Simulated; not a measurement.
# I2CH2RhF6O2, a composed functional: a self-consistent calculation at fixed positions

Program: an electronic-structure code (development build), plane waves with its own PAW datasets. The cell is a stack of two films. It was generated, and needn't be a real material.

## Input

Lengths are in Å, energies in eV and positions fractional. Keys for the starting density, mixing and convergence are left out.

```yaml
crystal:
  lattice:
    - [4.530188, -0.049121, -0.043212]
    - [1.234848, -7.082049, 0.081797]
    - [-0.07319, -0.100961, 7.870675]
  atoms:
    - { symbol: I, position: [0.609548, 0.745638, 0.099779] }
    - { symbol: I, position: [0.740897, 0.248664, 0.220441] }
    - { symbol: C, position: [0.558348, 0.454713, 0.040167] }
    - { symbol: H, position: [0.316168, 0.45131, 0.055783] }
    - { symbol: H, position: [0.185308, 0.578364, 0.384177] }
    - { symbol: Rh, position: [0.764447, 0.544553, 0.80033] }
    - { symbol: F, position: [0.812191, 0.019567, 0.592971] }
    - { symbol: F, position: [0.616358, 0.613209, 0.556382] }
    - { symbol: O, position: [0.301892, 0.125704, 0.810266] }
    - { symbol: O, position: [0.224138, 0.004097, 0.790107] }
    - { symbol: F, position: [0.970643, 0.350766, 0.704208] }
    - { symbol: F, position: [0.545596, 0.763555, 0.890664] }
    - { symbol: F, position: [0.048384, 0.677127, 0.739884] }
    - { symbol: F, position: [0.499597, 0.439259, 0.861241] }
kpoints:
  mp_grid: { grid: [4, 3, 3], shift: [0.0, 0.0, 0.0] }
magnetization:
  spin_polarized: false
scf:
  occupations: { method: fermi_dirac }
  lower_state_search: "off"
hamiltonian:
  pseudopotentials: { kind: paw }
  xc: { exchange: { slater: 0.74, b88: 0.26 }, correlation: pbe }
basis:
  ecutwfc: 420
```

## Result

- Free energy: -27087.5286 eV per cell, -1934.8235 eV per atom (its zero depends on the PAW datasets)
- Energy extrapolated to zero smearing: -27087.3273 eV per cell
- Valence electrons: 111
- k-points at the start of the run: 19
- Spin: not polarised

Electrons near each atom are the smooth valence density's integral over a sphere (radii in Å: I 1.40, C 1.06, H 0.66, Rh 1.40, F 0.96, O 0.95). The spheres may overlap, only waves up to 11 Å⁻¹ are summed, and the values aren't ionic charges.

| Atom | Electrons |
|---|---|
| I 1 | 15.94 |
| I 2 | 15.07 |
| C 3 | 4.33 |
| H 4 | 0.84 |
| H 5 | 0.35 |
| Rh 6 | 18.75 |
| F 7 | 6.48 |
| F 8 | 6.54 |
| O 9 | 6.61 |
| O 10 | 6.59 |
| F 11 | 6.77 |
| F 12 | 7.04 |
| F 13 | 6.73 |
| F 14 | 7.15 |

Long-wave Fourier components of the smooth valence density, as its integral over the cell times exp(-iG·r), in electrons:

| h k l | d, Å | Re | Im |
|---|---|---|---|
| 0 0 1 | 7.868 | 22.1 | 28.2 |
| 0 1 0 | 7.066 | -21.5 | 7.60 |
| 0 1 1 | 5.327 | -18.0 | -3.44 |
| 0 1 -1 | 5.190 | 1.84 | 19.7 |
| 1 0 0 | 4.454 | -15.1 | 35.6 |
| 1 1 0 | 4.123 | 3.21 | -30.1 |
| 0 0 2 | 3.934 | -26.1 | -6.49 |
| 1 0 -1 | 3.915 | -26.5 | -7.41 |
| 1 0 1 | 3.838 | -10.4 | 12.9 |
| 1 1 -1 | 3.661 | -17.3 | 0.90 |
| 1 1 1 | 3.643 | 8.60 | -27.0 |
| 0 2 0 | 3.533 | -5.39 | -12.0 |
| 1 -1 0 | 3.491 | 8.65 | -4.17 |
| 0 1 2 | 3.476 | 7.99 | 9.81 |

This state isn't known to be the ground state.
